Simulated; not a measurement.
# SBeO4, PBEsol: a self-consistent calculation at fixed positions

Program: an electronic-structure code (development build), plane waves with its own PAW datasets. The cell is strained, with displaced atoms. It was generated, and needn't be a real material.

## Input

Lengths are in Å, energies in eV and positions fractional. Keys for the starting density, mixing and convergence are left out.

```yaml
crystal:
  lattice:
    - [-0.011386, 4.430271, 0.007901]
    - [4.443113, -0.011386, -0.02212]
    - [2.23286, 2.203372, -3.416627]
  atoms:
    - { symbol: S, position: [0.978358, 0.998878, 0.02187] }
    - { symbol: Be, position: [0.744036, 0.259344, 0.510641] }
    - { symbol: O, position: [0.359934, 0.004776, 0.741696] }
    - { symbol: O, position: [0.984646, 0.078343, 0.280628] }
    - { symbol: O, position: [0.919294, 0.263842, 0.723986] }
    - { symbol: O, position: [0.750391, 0.646418, 0.241195] }
kpoints:
  mp_grid: { grid: [5, 5, 5], shift: [0.0, 0.5, 0.0] }
magnetization:
  spin_polarized: false
scf:
  occupations: { method: fermi_dirac }
  lower_state_search: "off"
hamiltonian:
  pseudopotentials: { kind: paw }
  xc: pbesol
basis:
  ecutwfc: 420
```

## Result

- Free energy: -3219.0613 eV per cell, -536.5102 eV per atom (its zero depends on the PAW datasets)
- Energy extrapolated to zero smearing: -3219.0613 eV per cell
- Valence electrons: 32
- k-points at the start of the run: 63
- Spin: not polarised

Electrons near each atom are the smooth valence density's integral over a sphere (radii in Å: S 1.32, Be 1.31, O 0.95). The spheres may overlap, only waves up to 11 Å⁻¹ are summed, and the values aren't ionic charges.

| Atom | Electrons |
|---|---|
| S 1 | 10.57 |
| Be 2 | 5.37 |
| O 3 | 5.94 |
| O 4 | 6.07 |
| O 5 | 6.06 |
| O 6 | 6.13 |

Long-wave Fourier components of the smooth valence density, as the integral over the cell of the density times exp(-iG·r), in electrons:

| h k l | d, Å | Re | Im |
|---|---|---|---|
| 0 1 1 | 3.740 | 8.61 | 5.16 |
| 1 0 0 | 3.721 | 9.05 | 5.14 |
| 1 0 1 | 3.709 | 8.38 | -4.51 |
| 0 1 0 | 3.706 | 8.89 | -4.19 |
| 0 0 1 | 3.409 | 0.36 | -0.23 |
| 1 -1 0 | 3.145 | 3.90 | 0.16 |
| 1 1 1 | 3.129 | 3.79 | -0.60 |
| 1 -1 -1 | 2.323 | 1.81 | 9.75 |
| 1 1 2 | 2.311 | 1.13 | 10.5 |
| 1 -1 1 | 2.301 | 1.13 | -10.9 |
| 1 1 0 | 2.300 | 0.97 | -9.41 |
| 0 2 1 | 2.221 | -5.25 | -0.78 |
| 2 0 1 | 2.215 | -5.34 | 0.67 |
| 0 1 2 | 2.032 | -2.98 | 2.62 |

This state isn't known to be the ground state.
